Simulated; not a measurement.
# EuF2, a composed functional: a self-consistent calculation at fixed positions

Program: an electronic-structure code (development build), plane waves with its own PAW datasets. The cell is a known structure type with other elements put in, at an estimated volume. It was generated, and needn't be a real material.

## Input

Lengths are in Å, energies in eV and positions fractional. Keys for the starting density, mixing and convergence are left out.

```yaml
crystal:
  lattice:
    - [0.0, 3.097215, 3.097215]
    - [3.097215, 0.0, 3.097215]
    - [3.097215, 3.097215, 0.0]
  atoms:
    - { symbol: Eu, position: [0.0, 0.0, 0.0], spin: 7.0 }
    - { symbol: F, position: [0.25, 0.25, 0.25] }
    - { symbol: F, position: [0.75, 0.75, 0.75] }
kpoints:
  mp_grid: { grid: [5, 5, 5], shift: [0, 0, 0] }
magnetization:
  spin_polarized: true
scf:
  occupations: { method: fermi_dirac }
hamiltonian:
  pseudopotentials: { kind: paw }
  xc:
    exchange: pbe
    correlation: pbe
    exx: { coeff: 0.143, omega: 0.137 }
basis:
  ecutwfc: 420
```

## Result

- Free energy: -10389.9613 eV per cell, -3463.3204 eV per atom (its zero depends on the PAW datasets)
- Energy extrapolated to zero smearing: -10389.9612 eV per cell
- Valence electrons: 31
- k-points at the start of the run: 10
- Spin: collinear
- Total spin moment of the cell: about 7.0 μB

Electrons near each atom are the smooth valence density's integral over a sphere (radii in Å: Eu 1.40, F 0.96). The spheres may overlap, only waves up to 11 Å⁻¹ are summed, and the values aren't ionic charges. The spin moments are the program's own, from other spheres that don't overlap.

| Atom | Electrons | Spin moment, μB |
|---|---|---|
| Eu 1 | 14.73 | 6.85 |
| F 2 | 6.70 | 0.00 |
| F 3 | 6.70 | 0.00 |

Long-wave Fourier components of the smooth valence density, as its integral over the cell times exp(-iG·r), in electrons:

| h k l | d, Å | Re | Im |
|---|---|---|---|
| 0 0 1 | 3.576 | 11.3 | 0.00 |
| 0 1 0 | 3.576 | 11.3 | 0.00 |
| 1 0 0 | 3.576 | 11.3 | 0.00 |
| 1 1 1 | 3.576 | 11.3 | 0.00 |
| 0 1 1 | 3.097 | -1.23 | 0.00 |
| 1 0 1 | 3.097 | -1.23 | 0.00 |
| 1 1 0 | 3.097 | -1.23 | 0.00 |
| 0 1 -1 | 2.190 | 15.8 | 0.00 |
| 1 0 -1 | 2.190 | 15.8 | 0.00 |
| 1 1 2 | 2.190 | 15.8 | 0.00 |
| 1 -1 0 | 2.190 | 15.8 | 0.00 |
| 1 2 1 | 2.190 | 15.8 | 0.00 |
| 2 1 1 | 2.190 | 15.8 | 0.00 |
| 1 1 -1 | 1.868 | 5.45 | 0.00 |

This state isn't known to be the ground state.
